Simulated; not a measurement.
# Sm6Sb2O6, BLYP: a self-consistent calculation at fixed positions

Program: an electronic-structure code (development build), plane waves with its own PAW datasets. The cell is strained, with displaced atoms. It was generated, and needn't be a real material.

## Input

Lengths are in Å, energies in eV and positions fractional. Keys for the starting density, mixing and convergence are left out.

```yaml
crystal:
  lattice:
    - [0.01114, 4.009472, 0.012236]
    - [6.835742, -1.985936, -0.028234]
    - [-0.999925, 1.969374, -10.718304]
  atoms:
    - { symbol: Sm, position: [0.144098, 0.814711, 0.564912] }
    - { symbol: Sm, position: [0.886935, 0.203381, 0.429878] }
    - { symbol: Sm, position: [0.281394, 0.887862, 0.205832] }
    - { symbol: Sm, position: [0.71699, 0.132811, 0.765467] }
    - { symbol: Sm, position: [0.88272, 0.659414, 0.903099] }
    - { symbol: Sm, position: [0.168187, 0.318189, 0.092951] }
    - { symbol: Sb, position: [0.410998, 0.474628, 0.685778] }
    - { symbol: Sb, position: [0.589335, 0.526522, 0.317749] }
    - { symbol: O, position: [0.339802, 0.021918, 0.403283] }
    - { symbol: O, position: [0.676723, 0.954963, 0.606907] }
    - { symbol: O, position: [0.408897, 0.704436, 0.011431] }
    - { symbol: O, position: [0.636555, 0.296694, 0.991508] }
    - { symbol: O, position: [0.939305, 0.050129, 0.192824] }
    - { symbol: O, position: [0.057158, 0.939926, 0.805072] }
kpoints:
  mp_grid: { grid: [5, 3, 2], shift: [0.0, 0.0, 0.5] }
magnetization:
  spin_polarized: false
scf:
  occupations: { method: fermi_dirac }
  lower_state_search: "off"
hamiltonian:
  pseudopotentials: { kind: paw }
  xc: blyp
basis:
  ecutwfc: 420
```

## Result

- Free energy: -66006.2126 eV per cell, -4714.7295 eV per atom (its zero depends on the PAW datasets)
- Energy extrapolated to zero smearing: -66004.8847 eV per cell
- Valence electrons: 162
- k-points at the start of the run: 15
- Spin: not polarised

Electrons near each atom are the smooth valence density's integral over a sphere (radii in Å: Sm 1.40, Sb 1.40, O 0.95). The spheres may overlap, only waves up to 11 Å⁻¹ are summed, and the values aren't ionic charges.

| Atom | Electrons |
|---|---|
| Sm 1 | 13.76 |
| Sm 2 | 13.69 |
| Sm 3 | 13.87 |
| Sm 4 | 13.90 |
| Sm 5 | 13.78 |
| Sm 6 | 13.89 |
| Sb 7 | 13.23 |
| Sb 8 | 13.20 |
| O 9 | 5.71 |
| O 10 | 5.79 |
| O 11 | 5.65 |
| O 12 | 5.67 |
| O 13 | 5.73 |
| O 14 | 5.63 |

Long-wave Fourier components of the smooth valence density, as its integral over the cell times exp(-iG·r), in electrons:

| h k l | d, Å | Re | Im |
|---|---|---|---|
| 0 0 1 | 10.727 | -2.08 | 0.73 |
| 0 1 0 | 6.813 | 8.28 | -1.48 |
| 0 1 -1 | 6.001 | -7.47 | 1.67 |
| 0 1 1 | 5.530 | -18.6 | -1.19 |
| 0 0 2 | 5.364 | -8.39 | -3.57 |
| 0 1 -2 | 4.412 | -7.53 | 7.10 |
| 0 1 2 | 4.041 | -4.68 | -4.22 |
| 1 0 0 | 3.812 | 1.98 | -2.07 |
| 1 -1 1 | 3.794 | 5.36 | -5.46 |
| 1 0 1 | 3.770 | -11.2 | -0.34 |
| 1 -1 0 | 3.768 | 1.49 | -1.83 |
| 0 0 3 | 3.576 | 3.22 | -4.78 |
| 1 0 -1 | 3.436 | 17.4 | -1.95 |
| 1 -1 2 | 3.412 | 7.87 | -2.00 |

This state isn't known to be the ground state.
